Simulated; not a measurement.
# Ir2Al4O8F10Li4Mn2, r2SCAN: a self-consistent calculation at fixed positions

Program: an electronic-structure code (development build), plane waves with its own PAW datasets. The cell is a stack of two films. It was generated, and needn't be a real material.

## Input

Lengths are in Å, energies in eV and positions fractional. Keys for the starting density, mixing and convergence are left out.

```yaml
crystal:
  lattice:
    - [5.746981, 0.088985, 0.00508]
    - [-2.639723, -4.779385, 0.032963]
    - [0.01057, -0.088276, 10.968459]
  atoms:
    - { symbol: Ir, position: [0.452408, 0.887721, 0.333458], spin: 1.0 }
    - { symbol: Ir, position: [0.449243, 0.902935, 0.030252], spin: 1.0 }
    - { symbol: Al, position: [0.445036, 0.391794, 0.174357] }
    - { symbol: Al, position: [0.940822, 0.397381, 0.177759] }
    - { symbol: Al, position: [0.95766, 0.898034, 0.17481] }
    - { symbol: Al, position: [0.790393, 0.570453, 0.396962] }
    - { symbol: O, position: [0.792227, 0.076613, 0.075848] }
    - { symbol: O, position: [0.635314, 0.767134, 0.291856] }
    - { symbol: O, position: [0.282378, 0.572104, 0.081447] }
    - { symbol: O, position: [0.788383, 0.56675, 0.076036] }
    - { symbol: O, position: [0.292064, 0.081067, 0.079393] }
    - { symbol: O, position: [0.118746, 0.738983, 0.280569] }
    - { symbol: O, position: [0.119477, 0.237516, 0.287402] }
    - { symbol: O, position: [0.613453, 0.225299, 0.286303] }
    - { symbol: F, position: [0.449609, 0.217399, 0.675987] }
    - { symbol: F, position: [0.729714, 0.92282, 0.955598] }
    - { symbol: F, position: [0.878502, 0.069451, 0.741348] }
    - { symbol: F, position: [0.042937, 0.643176, 0.628315] }
    - { symbol: F, position: [0.315274, 0.089169, 0.897559] }
    - { symbol: F, position: [0.624323, 0.227166, 0.453629] }
    - { symbol: Li, position: [0.752682, 0.65716, 0.676192] }
    - { symbol: Li, position: [0.198582, 0.369948, 0.67909] }
    - { symbol: Li, position: [0.464588, 0.499603, 0.955681] }
    - { symbol: Li, position: [0.002105, 0.768693, 0.949781] }
    - { symbol: Mn, position: [0.6261, 0.09479, 0.816017], spin: 4.5 }
    - { symbol: Mn, position: [0.340791, 0.938587, 0.541978], spin: -4.5 }
    - { symbol: F, position: [0.810216, 0.502865, 0.8416] }
    - { symbol: F, position: [0.124346, 0.168269, 0.511942] }
    - { symbol: F, position: [0.40928, 0.653061, 0.794741] }
    - { symbol: F, position: [0.526261, 0.723761, 0.558083] }
kpoints:
  mp_grid: { grid: [4, 4, 2], shift: [0.0, 0.0, 0.5] }
magnetization:
  spin_polarized: true
scf:
  occupations: { method: fermi_dirac }
hamiltonian:
  pseudopotentials: { kind: paw }
  xc: r2scan
basis:
  ecutwfc: 500
```

## Result

- Free energy: -47329.1055 eV per cell, -1577.6368 eV per atom (its zero depends on the PAW datasets)
- Energy extrapolated to zero smearing: -47329.0078 eV per cell
- Valence electrons: 206
- k-points at the start of the run: 16
- Spin: collinear

Electrons near each atom are the smooth valence density's integral over a sphere (radii in Å: Ir 1.40, Al 1.40, O 0.95, F 0.96, Li 1.40, Mn 1.40). The spheres may overlap, only waves up to 11 Å⁻¹ are summed, and the values aren't ionic charges. The spin moments are the program's own, from other spheres that don't overlap.

| Atom | Electrons | Spin moment, μB |
|---|---|---|
| Ir 1 | 18.51 | 0.07 |
| Ir 2 | 18.61 | 0.01 |
| Al 3 | 3.27 | 0.00 |
| Al 4 | 3.39 | 0.00 |
| Al 5 | 3.33 | 0.01 |
| Al 6 | 2.76 | -0.04 |
| O 7 | 6.08 | -0.02 |
| O 8 | 6.26 | 0.01 |
| O 9 | 6.14 | -0.02 |
| O 10 | 5.85 | 0.01 |
| O 11 | 6.12 | 0.01 |
| O 12 | 5.98 | 0.00 |
| O 13 | 5.70 | 0.00 |
| O 14 | 6.14 | -0.01 |
| F 15 | 6.79 | -0.01 |
| F 16 | 7.16 | 0.00 |
| F 17 | 6.83 | 0.06 |
| F 18 | 6.77 | -0.07 |
| F 19 | 6.84 | 0.01 |
| F 20 | 6.97 | -0.03 |
| Li 21 | 3.55 | 0.00 |
| Li 22 | 3.55 | 0.00 |
| Li 23 | 3.71 | 0.00 |
| Li 24 | 4.39 | 0.00 |
| Mn 25 | 15.24 | 3.32 |
| Mn 26 | 15.00 | -3.61 |
| F 27 | 6.78 | 0.05 |
| F 28 | 6.69 | -0.05 |
| F 29 | 6.76 | 0.03 |
| F 30 | 6.75 | -0.04 |

Long-wave Fourier components of the smooth valence density, as its integral over the cell times exp(-iG·r), in electrons:

| h k l | d, Å | Re | Im |
|---|---|---|---|
| 0 0 1 | 10.967 | 8.99 | 1.73 |
| 0 0 2 | 5.484 | 4.65 | 2.55 |
| 1 0 0 | 4.987 | -46.4 | -3.94 |
| 1 -1 0 | 4.840 | -39.0 | 1.83 |
| 0 1 0 | 4.737 | 44.1 | 10.8 |
| 1 0 1 | 4.556 | -10.4 | 15.3 |
| 1 0 -1 | 4.524 | 6.66 | 14.1 |
| 1 -1 -1 | 4.439 | -2.84 | 4.43 |
| 1 -1 1 | 4.417 | 5.17 | 10.7 |
| 0 1 1 | 4.374 | 10.6 | 1.89 |
| 0 1 -1 | 4.325 | -7.45 | 5.07 |
| 1 0 2 | 3.707 | -24.9 | -28.0 |
| 1 0 -2 | 3.673 | 7.60 | -0.77 |
| 0 0 3 | 3.656 | 11.2 | 1.85 |

This state isn't known to be the ground state.
